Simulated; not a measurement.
# SHf, a composed functional: a self-consistent calculation at fixed positions

Program: an electronic-structure code (development build), plane waves with its own PAW datasets. The cell is a known structure type with other elements put in, at an estimated volume, with no exact symmetry. It was generated, and needn't be a real material.

## Input

Lengths are in Å, energies in eV and positions fractional. Keys for the starting density, mixing and convergence are left out.

```yaml
crystal:
  lattice:
    - [-0.00712857, 2.6673018, 2.66833775]
    - [2.66987016, 0.00193678, 2.6592714]
    - [2.68787475, 2.67624103, -0.01606881]
  atoms:
    - { symbol: S, position: [0.999627, 0.022348, 0.003508] }
    - { symbol: Hf, position: [0.495389, 0.517554, 0.452054] }
kpoints:
  mp_grid: { grid: [6, 6, 6], shift: [0.5, 0.0, 0.0] }
magnetization:
  spin_polarized: false
scf:
  occupations: { method: gaussian, width: 0.0112 }
  lower_state_search: "off"
hamiltonian:
  pseudopotentials: { kind: paw }
  xc: { exchange: slater, correlation: none }
basis:
  ecutwfc: 420
```

## Result

- Free energy: -16112.7454 eV per cell, -8056.3727 eV per atom (its zero depends on the PAW datasets)
- Energy extrapolated to zero smearing: -16112.7453 eV per cell
- Valence electrons: 32
- k-points at the start of the run: 108
- Spin: not polarised

Electrons near each atom are the smooth valence density's integral over a sphere (radii in Å: S 1.32, Hf 1.40). The spheres may overlap, only waves up to 11 Å⁻¹ are summed, and the values aren't ionic charges.

| Atom | Electrons |
|---|---|
| S 1 | 5.52 |
| Hf 2 | 23.99 |

Long-wave Fourier components of the smooth valence density, as its integral over the cell times exp(-iG·r), in electrons:

| h k l | d, Å | Re | Im |
|---|---|---|---|
| 0 0 1 | 3.105 | -14.2 | -5.38 |
| 1 0 0 | 3.092 | -15.0 | -0.51 |
| 1 1 1 | 3.081 | -14.5 | -4.35 |
| 0 1 0 | 3.078 | -14.8 | 1.56 |
| 0 1 1 | 2.682 | 17.7 | 2.72 |
| 1 1 0 | 2.672 | 17.9 | -1.57 |
| 1 0 1 | 2.671 | 17.1 | 5.14 |
| 1 0 -1 | 1.902 | 11.6 | -3.04 |
| 1 1 2 | 1.896 | 10.4 | 5.51 |
| 0 1 -1 | 1.891 | 11.0 | -4.58 |
| 1 -1 0 | 1.889 | 11.8 | 1.65 |
| 2 1 1 | 1.886 | 11.5 | 2.67 |
| 1 2 1 | 1.884 | 11.7 | 1.04 |
| 0 1 2 | 1.623 | -7.85 | -4.27 |

This state isn't known to be the ground state.
